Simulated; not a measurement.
# Si2Cu2Lu2, a composed functional: a self-consistent calculation at fixed positions

Program: an electronic-structure code (development build), plane waves with its own PAW datasets. The cell is strained, with displaced atoms. It was generated, and needn't be a real material.

## Input

Lengths are in Å, energies in eV and positions fractional. Keys for the starting density, mixing and convergence are left out.

```yaml
crystal:
  lattice:
    - [2.172406, 3.792845, 0.016704]
    - [-1.912451, 3.64276, 0.074322]
    - [-0.098215, 0.089584, 6.749294]
  atoms:
    - { symbol: Si, position: [0.278186, 0.350545, 0.791567] }
    - { symbol: Si, position: [0.602199, 0.722531, 0.261827] }
    - { symbol: Cu, position: [0.304122, 0.289326, 0.2314], spin: 1.0 }
    - { symbol: Cu, position: [0.716705, 0.670504, 0.785259], spin: 1.0 }
    - { symbol: Lu, position: [0.010902, 0.983133, 0.991837] }
    - { symbol: Lu, position: [0.971622, 0.999698, 0.466842] }
kpoints:
  mp_grid: { grid: [3, 3, 2], shift: [0, 0, 0] }
magnetization:
  spin_polarized: true
scf:
  occupations: { method: fermi_dirac }
hamiltonian:
  pseudopotentials: { kind: paw }
  xc: { preset: r2scan0, exx: 0.211 }
basis:
  ecutwfc: 500
```

## Result

The hybrid ran on the mesh above. Its free energy and density were then corrected to a 5×5×3 mesh, by adding the change that an r2SCAN run showed between the two meshes.

- Free energy: -44017.7833 eV per cell, -7336.2972 eV per atom (its zero depends on the PAW datasets)
- Valence electrons: 96
- k-points at the start of the run: 10
- Spin: collinear
- Total spin moment of the cell: about 0.1 μB

Electrons near each atom are the smooth valence density's integral over a sphere (radii in Å: Si 1.40, Cu 1.40, Lu 1.40). The spheres may overlap, only waves up to 11 Å⁻¹ are summed, and the values aren't ionic charges. The spin moments are the program's own, from other spheres that don't overlap.

| Atom | Electrons | Spin moment, μB |
|---|---|---|
| Si 1 | 3.77 | 0.00 |
| Si 2 | 3.97 | 0.00 |
| Cu 3 | 19.10 | 0.01 |
| Cu 4 | 19.01 | 0.01 |
| Lu 5 | 23.08 | 0.01 |
| Lu 6 | 22.87 | 0.02 |

Long-wave Fourier components of the smooth valence density, as the integral over the cell of the density times exp(-iG·r), in electrons:

| h k l | d, Å | Re | Im |
|---|---|---|---|
| 0 0 1 | 6.745 | 7.11 | -3.95 |
| 1 1 0 | 3.709 | 10.6 | 2.26 |
| 1 0 0 | 3.686 | 27.5 | 1.92 |
| 0 1 0 | 3.468 | 24.6 | 0.90 |
| 0 0 2 | 3.373 | 3.35 | 13.4 |
| 1 1 1 | 3.288 | 12.8 | -5.03 |
| 1 0 -1 | 3.253 | 25.2 | -3.38 |
| 1 0 1 | 3.216 | -26.3 | -3.05 |
| 1 1 -1 | 3.214 | -19.8 | -1.53 |
| 0 1 1 | 3.133 | -26.9 | -4.04 |
| 0 1 -1 | 3.038 | 23.0 | 9.14 |
| 1 1 2 | 2.530 | 53.9 | 9.53 |
| 1 0 -2 | 2.506 | 45.4 | -5.35 |
| 1 0 2 | 2.471 | 26.5 | 9.32 |

This state isn't known to be the ground state. The atoms' spin moments are those before the correction to the finer mesh.
